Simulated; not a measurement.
# Zr4Re8, PBE: a self-consistent calculation at fixed positions

Program: an electronic-structure code (development build), plane waves with its own PAW datasets. The cell is strained, with displaced atoms. It was generated, and needn't be a real material.

## Input

Lengths are in Å, energies in eV and positions fractional. Keys for the starting density, mixing and convergence are left out.

```yaml
crystal:
  lattice:
    - [5.253633, -0.04007, 0.020098]
    - [-2.661519, 4.499393, 0.000568]
    - [0.032828, 0.020025, 8.457937]
  atoms:
    - { symbol: Zr, position: [0.327693, 0.670584, 0.051675] }
    - { symbol: Zr, position: [0.678535, 0.347822, 0.563358] }
    - { symbol: Zr, position: [0.326606, 0.663569, 0.442572] }
    - { symbol: Zr, position: [0.66871, 0.33426, 0.942127] }
    - { symbol: Re, position: [0.833818, 0.657167, 0.246202] }
    - { symbol: Re, position: [0.173795, 0.820244, 0.755838] }
    - { symbol: Re, position: [0.334482, 0.167105, 0.248096] }
    - { symbol: Re, position: [0.172605, 0.342987, 0.749539] }
    - { symbol: Re, position: [0.836531, 0.169455, 0.25124] }
    - { symbol: Re, position: [0.663779, 0.8263, 0.745968] }
    - { symbol: Re, position: [0.995757, 0.002073, 0.997113] }
    - { symbol: Re, position: [0.01216, 0.019947, 0.495918] }
kpoints:
  mp_grid: { grid: [4, 4, 2], shift: [0.5, 0.5, 0.0] }
magnetization:
  spin_polarized: false
scf:
  occupations: { method: fermi_dirac }
  lower_state_search: "off"
hamiltonian:
  pseudopotentials: { kind: paw }
  xc: pbe
basis:
  ecutwfc: 420
```

## Result

- Free energy: -103683.5846 eV per cell, -8640.2987 eV per atom (its zero depends on the PAW datasets)
- Energy extrapolated to zero smearing: -103683.4049 eV per cell
- Valence electrons: 168
- k-points at the start of the run: 16
- Spin: not polarised

Electrons near each atom are the smooth valence density's integral over a sphere (radii in Å: Zr 1.40, Re 1.40). The spheres may overlap, only waves up to 11 Å⁻¹ are summed, and the values aren't ionic charges.

| Atom | Electrons |
|---|---|
| Zr 1 | 10.17 |
| Zr 2 | 10.13 |
| Zr 3 | 10.14 |
| Zr 4 | 10.16 |
| Re 5 | 14.06 |
| Re 6 | 14.07 |
| Re 7 | 14.08 |
| Re 8 | 14.15 |
| Re 9 | 14.07 |
| Re 10 | 14.09 |
| Re 11 | 14.08 |
| Re 12 | 14.06 |

Long-wave Fourier components of the smooth valence density, as its integral over the cell times exp(-iG·r), in electrons:

| h k l | d, Å | Re | Im |
|---|---|---|---|
| 0 0 1 | 8.458 | 0.78 | 0.66 |
| 1 -1 0 | 4.562 | 14.6 | 1.04 |
| 1 0 0 | 4.501 | 17.3 | -1.19 |
| 0 1 0 | 4.479 | 13.5 | -0.53 |
| 0 0 2 | 4.229 | -19.2 | 0.58 |
| 1 -1 1 | 4.022 | -10.5 | -1.80 |
| 1 -1 -1 | 4.008 | 9.17 | -0.50 |
| 1 0 1 | 3.989 | 8.66 | -0.98 |
| 0 1 1 | 3.966 | -9.50 | -0.30 |
| 1 0 -1 | 3.959 | -8.99 | 1.78 |
| 0 1 -1 | 3.950 | 10.9 | 2.93 |
| 1 -1 2 | 3.108 | -0.03 | 0.50 |
| 1 0 2 | 3.096 | 2.32 | 0.51 |
| 1 -1 -2 | 3.095 | 0.91 | 0.95 |

This state isn't known to be the ground state.
